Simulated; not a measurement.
# Hf2Sn2Ni2, PBE: a self-consistent calculation at fixed positions

Program: an electronic-structure code (development build), plane waves with its own PAW datasets. The cell is strained, with displaced atoms. It was generated, and needn't be a real material.

## Input

Lengths are in Å, energies in eV and positions fractional. Keys for the starting density, mixing and convergence are left out.

```yaml
crystal:
  lattice:
    - [-2.837972, 5.842961, 2.892424]
    - [2.862538, 0.005586, 2.905818]
    - [2.963562, 3.031994, -0.095438]
  atoms:
    - { symbol: Hf, position: [0.131753, 0.350746, 0.241888] }
    - { symbol: Hf, position: [0.628825, 0.888871, 0.289672] }
    - { symbol: Sn, position: [0.978967, 0.008367, 0.991144] }
    - { symbol: Sn, position: [0.505854, 0.467539, 0.977361] }
    - { symbol: Ni, position: [0.239897, 0.7196, 0.498872] }
    - { symbol: Ni, position: [0.748144, 0.324679, 0.458662] }
kpoints:
  mp_grid: { grid: [3, 5, 5], shift: [0.0, 0.5, 0.0] }
magnetization:
  spin_polarized: false
scf:
  occupations: { method: fermi_dirac }
  lower_state_search: "off"
hamiltonian:
  pseudopotentials: { kind: paw }
  xc: pbe
basis:
  ecutwfc: 420
```

## Result

- Free energy: -55164.5075 eV per cell, -9194.0846 eV per atom (its zero depends on the PAW datasets)
- Energy extrapolated to zero smearing: -55164.4514 eV per cell
- Valence electrons: 116
- k-points at the start of the run: 38
- Spin: not polarised

Electrons near each atom are the smooth valence density's integral over a sphere (radii in Å: Hf 1.40, Sn 1.40, Ni 1.38). The spheres may overlap, only waves up to 11 Å⁻¹ are summed, and the values aren't ionic charges.

| Atom | Electrons |
|---|---|
| Hf 1 | 24.60 |
| Hf 2 | 24.88 |
| Sn 3 | 12.89 |
| Sn 4 | 12.94 |
| Ni 5 | 17.88 |
| Ni 6 | 18.09 |

Long-wave Fourier components of the smooth valence density, as the integral over the cell of the density times exp(-iG·r), in electrons:

| h k l | d, Å | Re | Im |
|---|---|---|---|
| 1 0 0 | 6.700 | 0.45 | 1.82 |
| 1 0 1 | 3.657 | 6.20 | -3.07 |
| 0 1 0 | 3.544 | -5.83 | -4.18 |
| 0 0 1 | 3.516 | -14.1 | -39.7 |
| 0 1 1 | 3.512 | -1.23 | -9.92 |
| 1 1 1 | 3.368 | -6.86 | 39.0 |
| 1 -1 0 | 3.358 | -6.99 | 31.6 |
| 2 0 0 | 3.350 | -13.5 | -37.6 |
| 2 0 1 | 2.972 | 8.29 | 14.4 |
| 1 1 0 | 2.948 | 6.81 | -0.56 |
| 1 -1 -1 | 2.904 | 8.76 | -1.89 |
| 1 0 -1 | 2.757 | 0.05 | -1.13 |
| 2 1 1 | 2.675 | -11.4 | 5.80 |
| 2 -1 0 | 2.651 | 9.56 | 2.41 |

This state isn't known to be the ground state. Spin polarisation was switched off, and a magnetic state may lie much lower.
